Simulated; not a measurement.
# PbS4Na3, r2SCAN: a self-consistent calculation at fixed positions

Program: an electronic-structure code (development build), plane waves with its own PAW datasets. The cell is a known structure type with other elements put in, at an estimated volume. It was generated, and needn't be a real material.

## Input

Lengths are in Å, energies in eV and positions fractional. Keys for the starting density, mixing and convergence are left out.

```yaml
crystal:
  lattice:
    - [-3.661989, 3.661989, 3.661989]
    - [3.661989, -3.661989, 3.661989]
    - [3.661989, 3.661989, -3.661989]
  atoms:
    - { symbol: Pb, position: [0.0, 0.0, 0.0] }
    - { symbol: S, position: [0.3804, 0.3804, 0.3804] }
    - { symbol: S, position: [0.6196, 0.0, 0.0] }
    - { symbol: S, position: [0.0, 0.0, 0.6196] }
    - { symbol: S, position: [0.0, 0.6196, 0.0] }
    - { symbol: Na, position: [0.0, 0.5, 0.5] }
    - { symbol: Na, position: [0.5, 0.0, 0.5] }
    - { symbol: Na, position: [0.5, 0.5, 0.0] }
kpoints:
  mp_grid: { grid: [4, 4, 4], shift: [0.5, 0.5, 0.5] }
magnetization:
  spin_polarized: false
scf:
  occupations: { method: fermi_dirac }
  lower_state_search: "off"
hamiltonian:
  pseudopotentials: { kind: paw }
  xc: r2scan
basis:
  ecutwfc: 500
```

## Result

- Free energy: -20015.5137 eV per cell, -2501.9392 eV per atom (its zero depends on the PAW datasets)
- Energy extrapolated to zero smearing: -20015.4025 eV per cell
- Valence electrons: 65
- k-points at the start of the run: 6
- Spin: not polarised

Electrons near each atom are the smooth valence density's integral over a sphere (radii in Å: Pb 1.40, S 1.32, Na 1.40). The spheres may overlap, only waves up to 11 Å⁻¹ are summed, and the values aren't ionic charges.

| Atom | Electrons |
|---|---|
| Pb 1 | 12.26 |
| S 2 | 5.26 |
| S 3 | 5.26 |
| S 4 | 5.26 |
| S 5 | 5.26 |
| Na 6 | 8.17 |
| Na 7 | 8.17 |
| Na 8 | 8.17 |

Long-wave Fourier components of the smooth valence density, as its integral over the cell times exp(-iG·r), in electrons:

| h k l | d, Å | Re | Im |
|---|---|---|---|
| 0 0 1 | 5.179 | 5.56 | 0.00 |
| 0 1 0 | 5.179 | 5.56 | 0.00 |
| 0 1 -1 | 5.179 | 5.56 | 0.00 |
| 1 0 0 | 5.179 | 5.56 | 0.00 |
| 1 0 -1 | 5.179 | 5.56 | 0.00 |
| 1 -1 0 | 5.179 | 5.56 | 0.00 |
| 1 -1 -1 | 3.662 | 20.0 | 0.00 |
| 1 1 -1 | 3.662 | 20.0 | 0.00 |
| 1 -1 1 | 3.662 | 20.0 | 0.00 |
| 2 -1 -1 | 2.990 | -0.27 | -6.30 |
| 0 1 1 | 2.990 | -0.27 | 6.30 |
| 0 1 -2 | 2.990 | -0.27 | 6.30 |
| 0 2 -1 | 2.990 | -0.27 | -6.30 |
| 1 0 1 | 2.990 | -0.27 | 6.30 |

This state isn't known to be the ground state.
